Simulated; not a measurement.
# Ca3Li3Pb3, PBE: a self-consistent calculation at fixed positions

Program: an electronic-structure code (development build), plane waves with its own PAW datasets. The cell is strained, with displaced atoms. It was generated, and needn't be a real material.

## Input

Lengths are in Å, energies in eV and positions fractional. Keys for the starting density, mixing and convergence are left out.

```yaml
crystal:
  lattice:
    - [2.418663, 4.178288, -0.017944]
    - [-2.436722, 4.188714, -0.012]
    - [-0.013242, -0.038516, 10.810995]
  atoms:
    - { symbol: Ca, position: [0.024087, 0.998069, 0.333823] }
    - { symbol: Ca, position: [0.02462, 0.985989, 0.664006] }
    - { symbol: Ca, position: [0.974237, 0.030571, 0.998555] }
    - { symbol: Li, position: [0.65725, 0.679651, 0.20557] }
    - { symbol: Li, position: [0.688066, 0.638994, 0.785637] }
    - { symbol: Li, position: [0.29027, 0.362984, 0.504949] }
    - { symbol: Pb, position: [0.347835, 0.32917, 0.156067] }
    - { symbol: Pb, position: [0.316253, 0.315517, 0.83279] }
    - { symbol: Pb, position: [0.630552, 0.693373, 0.489095] }
kpoints:
  mp_grid: { grid: [4, 4, 2], shift: [0.5, 0.0, 0.0] }
magnetization:
  spin_polarized: false
scf:
  occupations: { method: cold, width: 0.2352 }
  lower_state_search: "off"
hamiltonian:
  pseudopotentials: { kind: paw }
  xc: pbe
basis:
  ecutwfc: 420
```

## Result

- Free energy: -41787.7345 eV per cell, -4643.0816 eV per atom (its zero depends on the PAW datasets)
- Energy extrapolated to zero smearing: -41787.7584 eV per cell
- Valence electrons: 81
- k-points at the start of the run: 16
- Spin: not polarised

Electrons near each atom are the smooth valence density's integral over a sphere (radii in Å: Ca 1.40, Li 1.40, Pb 1.40). The spheres may overlap, only waves up to 11 Å⁻¹ are summed, and the values aren't ionic charges.

| Atom | Electrons |
|---|---|
| Ca 1 | 8.47 |
| Ca 2 | 8.46 |
| Ca 3 | 8.43 |
| Li 4 | 2.75 |
| Li 5 | 2.75 |
| Li 6 | 2.74 |
| Pb 7 | 12.15 |
| Pb 8 | 12.17 |
| Pb 9 | 12.21 |

Long-wave Fourier components of the smooth valence density, as its integral over the cell times exp(-iG·r), in electrons:

| h k l | d, Å | Re | Im |
|---|---|---|---|
| 0 0 1 | 10.811 | -0.86 | -0.27 |
| 0 0 2 | 5.405 | -0.39 | 0.51 |
| 0 1 0 | 4.207 | 4.98 | -7.10 |
| 1 0 0 | 4.192 | 1.69 | -9.18 |
| 1 1 0 | 4.183 | 2.02 | 3.57 |
| 0 1 -1 | 3.923 | -1.62 | -17.2 |
| 0 1 1 | 3.919 | 0.65 | -16.9 |
| 1 0 -1 | 3.916 | -0.01 | -12.4 |
| 1 1 -1 | 3.911 | -0.69 | 16.2 |
| 1 0 1 | 3.901 | 2.83 | -8.40 |
| 1 1 1 | 3.892 | -0.63 | 12.8 |
| 0 0 3 | 3.604 | -12.3 | -3.32 |
| 0 1 -2 | 3.322 | 1.62 | 8.13 |
| 1 0 -2 | 3.322 | -0.19 | 8.29 |

This state isn't known to be the ground state.
